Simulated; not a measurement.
# Se6P2Hg2, PBE: a self-consistent calculation at fixed positions

Program: an electronic-structure code (development build), plane waves with its own PAW datasets. The cell is a known structure type with other elements put in, then strained and with its atoms displaced. It was generated, and needn't be a real material.

## Input

Lengths are in Å, energies in eV and positions fractional. Keys for the starting density, mixing and convergence are left out.

```yaml
crystal:
  lattice:
    - [6.614618, -0.040357, -0.079252]
    - [-3.262425, 5.893485, -0.034851]
    - [-2.109587, -2.17831, 6.975925]
  atoms:
    - { symbol: Se, position: [0.079259, 0.339455, 0.193005] }
    - { symbol: Se, position: [0.927724, 0.671188, 0.815934] }
    - { symbol: Se, position: [0.301309, 0.26369, 0.7436] }
    - { symbol: Se, position: [0.715344, 0.744774, 0.264518] }
    - { symbol: Se, position: [0.512118, 0.149504, 0.28193] }
    - { symbol: Se, position: [0.494354, 0.861005, 0.721991] }
    - { symbol: P, position: [0.445865, 0.434151, 0.325407] }
    - { symbol: P, position: [0.538585, 0.558967, 0.666927] }
    - { symbol: Hg, position: [0.874736, 0.251276, 0.66314] }
    - { symbol: Hg, position: [0.117319, 0.756238, 0.338301] }
kpoints:
  mp_grid: { grid: [4, 3, 3], shift: [0.0, 0.0, 0.0] }
magnetization:
  spin_polarized: false
scf:
  occupations: { method: fermi_dirac }
  lower_state_search: "off"
hamiltonian:
  pseudopotentials: { kind: paw }
  xc: pbe
basis:
  ecutwfc: 420
```

## Result

- Free energy: -61953.6448 eV per cell, -6195.3645 eV per atom (its zero depends on the PAW datasets)
- Energy extrapolated to zero smearing: -61953.6442 eV per cell
- Valence electrons: 146
- k-points at the start of the run: 19
- Spin: not polarised

Electrons near each atom are the smooth valence density's integral over a sphere (radii in Å: Se 1.40, P 1.39, Hg 1.40). The spheres may overlap, only waves up to 11 Å⁻¹ are summed, and the values aren't ionic charges.

| Atom | Electrons |
|---|---|
| Se 1 | 15.18 |
| Se 2 | 15.05 |
| Se 3 | 15.10 |
| Se 4 | 15.09 |
| Se 5 | 15.05 |
| Se 6 | 15.02 |
| P 7 | 5.21 |
| P 8 | 5.10 |
| Hg 9 | 18.49 |
| Hg 10 | 18.52 |

Long-wave Fourier components of the smooth valence density, as the integral over the cell of the density times exp(-iG·r), in electrons:

| h k l | d, Å | Re | Im |
|---|---|---|---|
| 0 0 1 | 6.922 | -19.1 | -0.17 |
| 1 -1 0 | 5.724 | -8.56 | -1.92 |
| 0 1 0 | 5.579 | -4.69 | -0.20 |
| 1 0 -1 | 5.360 | 10.6 | 1.13 |
| 1 0 0 | 5.288 | 7.38 | 0.71 |
| 0 1 -1 | 5.213 | -16.0 | 0.11 |
| 1 -1 -1 | 4.675 | 19.7 | 1.26 |
| 1 -1 1 | 4.188 | -0.26 | -1.12 |
| 0 1 1 | 3.802 | 3.39 | 0.55 |
| 1 0 -2 | 3.637 | -0.91 | -1.06 |
| 1 0 1 | 3.570 | 0.51 | -2.36 |
| 0 1 -2 | 3.466 | 32.2 | 0.46 |
| 0 0 2 | 3.461 | -76.8 | 2.65 |
| 1 1 -1 | 3.369 | -33.5 | -0.30 |

This state isn't known to be the ground state.
